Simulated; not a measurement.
# Eu2O2I2, a composed functional: a self-consistent calculation at fixed positions

Program: an electronic-structure code (development build), plane waves with its own PAW datasets. The cell is strained, with displaced atoms. It was generated, and needn't be a real material.

## Input

Lengths are in Å, energies in eV and positions fractional. Keys for the starting density, mixing and convergence are left out.

```yaml
crystal:
  lattice:
    - [4.186972, -0.041843, 0.122859]
    - [-0.041843, 4.299768, -0.099484]
    - [0.282641, -0.228866, 9.000685]
  atoms:
    - { symbol: Eu, position: [0.943513, 0.512848, 0.103684] }
    - { symbol: Eu, position: [0.492963, 0.980595, 0.878136] }
    - { symbol: O, position: [0.92574, 0.004693, 0.972056] }
    - { symbol: O, position: [0.458338, 0.490159, 0.010966] }
    - { symbol: I, position: [0.923792, 0.603944, 0.668473] }
    - { symbol: I, position: [0.528549, 0.948361, 0.334669] }
kpoints:
  mp_grid: { grid: [4, 4, 2], shift: [0.0, 0.0, 0.0] }
magnetization:
  spin_polarized: false
scf:
  occupations: { method: fermi_dirac, width: 0.0397 }
  lower_state_search: "off"
hamiltonian:
  pseudopotentials: { kind: paw }
  xc: { exchange: { slater: 0.63, rpbe: 0.37 }, correlation: lyp }
basis:
  ecutwfc: 420
```

## Result

- Free energy: -33039.2399 eV per cell, -5506.5400 eV per atom (its zero depends on the PAW datasets)
- Energy extrapolated to zero smearing: -33039.0165 eV per cell
- Valence electrons: 80
- k-points at the start of the run: 20
- Spin: not polarised

Electrons near each atom are the smooth valence density's integral over a sphere (radii in Å: Eu 1.40, O 0.95, I 1.40). The spheres may overlap, only waves up to 11 Å⁻¹ are summed, and the values aren't ionic charges.

| Atom | Electrons |
|---|---|
| Eu 1 | 14.74 |
| Eu 2 | 14.87 |
| O 3 | 5.65 |
| O 4 | 5.63 |
| I 5 | 15.10 |
| I 6 | 15.07 |

Long-wave Fourier components of the smooth valence density, as its integral over the cell times exp(-iG·r), in electrons:

| h k l | d, Å | Re | Im |
|---|---|---|---|
| 0 0 1 | 8.981 | 19.4 | 2.12 |
| 0 0 2 | 4.490 | 1.00 | 1.86 |
| 0 1 0 | 4.295 | 1.95 | 14.1 |
| 1 0 0 | 4.181 | -2.40 | 12.9 |
| 0 1 -1 | 3.949 | 1.49 | -2.06 |
| 1 0 1 | 3.880 | -0.11 | 6.37 |
| 0 1 1 | 3.805 | -5.55 | -6.46 |
| 1 0 -1 | 3.706 | 1.31 | -6.31 |
| 0 1 -2 | 3.181 | -5.16 | -43.3 |
| 1 0 2 | 3.156 | 7.16 | -35.9 |
| 0 1 2 | 3.033 | -0.89 | 31.4 |
| 1 -1 0 | 3.022 | -23.0 | -4.51 |
| 0 0 3 | 2.994 | 18.5 | -1.00 |
| 1 0 -2 | 2.972 | -3.52 | 30.6 |

This state isn't known to be the ground state.
